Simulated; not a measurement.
# N3O6CdCs, a composed functional: a self-consistent calculation at fixed positions

Program: an electronic-structure code (development build), plane waves with its own PAW datasets. The cell is a slab in vacuum. It was generated, and needn't be a real material.

## Input

Lengths are in Å, energies in eV and positions fractional. Keys for the starting density, mixing and convergence are left out.

```yaml
crystal:
  lattice:
    - [7.896823, 0.0, 0.0]
    - [-3.944731, 6.703307, 0.0]
    - [0.0, 0.0, 19.60174853]
  atoms:
    - { symbol: "N", position: [0.623574, 0.947897, 0.47733046] }
    - { symbol: "N", position: [0.046103, 0.359769, 0.4704525] }
    - { symbol: "N", position: [0.123844, 0.931497, 0.50951153] }
    - { symbol: O, position: [0.48307, 0.737814, 0.46784005] }
    - { symbol: O, position: [0.19591, 0.400704, 0.52153258] }
    - { symbol: O, position: [0.153699, 0.946414, 0.43363479] }
    - { symbol: Cd, position: [0.271436, 0.735656, 0.56636522] }
    - { symbol: O, position: [0.622563, 0.070802, 0.53377128] }
    - { symbol: O, position: [0.996567, 0.475091, 0.46451311] }
    - { symbol: O, position: [0.954635, 0.854143, 0.53153799] }
    - { symbol: Cs, position: [0.591478, 0.433238, 0.48163927] }
kpoints:
  mp_grid: { grid: [3, 3, 1], shift: [0.0, 0.5, 0.0] }
magnetization:
  spin_polarized: false
scf:
  occupations: { method: fermi_dirac, width: 0.0116 }
  lower_state_search: "off"
hamiltonian:
  pseudopotentials: { kind: paw }
  xc: { exchange: r2scan, correlation: pbe }
efield:
  axis: 3
  dipole_correction: true
basis:
  ecutwfc: 500
```

## Result

- Free energy: -18503.5117 eV per cell, -1682.1374 eV per atom (its zero depends on the PAW datasets)
- Energy extrapolated to zero smearing: -18503.5117 eV per cell
- Valence electrons: 80
- k-points at the start of the run: 5
- Spin: not polarised

Electrons near each atom are the smooth valence density's integral over a sphere (radii in Å: N 1.02, O 0.95, Cd 1.40, Cs 1.40). The spheres may overlap, only waves up to 11 Å⁻¹ are summed, and the values aren't ionic charges.

| Atom | Electrons |
|---|---|
| N 1 | 4.84 |
| N 2 | 5.83 |
| N 3 | 5.45 |
| O 4 | 5.60 |
| O 5 | 5.63 |
| O 6 | 5.52 |
| Cd 7 | 18.36 |
| O 8 | 5.57 |
| O 9 | 6.15 |
| O 10 | 5.97 |
| Cs 11 | 6.70 |

Long-wave Fourier components of the smooth valence density, as its integral over the cell times exp(-iG·r), in electrons:

| h k l | d, Å | Re | Im |
|---|---|---|---|
| 0 0 1 | 19.602 | -76.1 | 3.81 |
| 0 0 2 | 9.801 | 65.3 | -6.67 |
| 1 0 0 | 6.806 | 2.75 | -20.5 |
| 1 -1 0 | 6.803 | -19.3 | 7.13 |
| 0 1 0 | 6.703 | 1.26 | 20.3 |
| 0 0 3 | 6.534 | -49.8 | 7.94 |
| 1 0 1 | 6.429 | 2.87 | 17.1 |
| 1 0 -1 | 6.429 | -8.14 | 20.0 |
| 1 -1 1 | 6.427 | 15.6 | -13.1 |
| 1 -1 -1 | 6.427 | 19.7 | -0.97 |
| 0 1 1 | 6.343 | -7.14 | -18.0 |
| 0 1 -1 | 6.343 | 5.13 | -18.9 |
| 1 0 2 | 5.590 | -7.53 | -10.7 |
| 1 0 -2 | 5.590 | 12.2 | -15.6 |

This state isn't known to be the ground state.
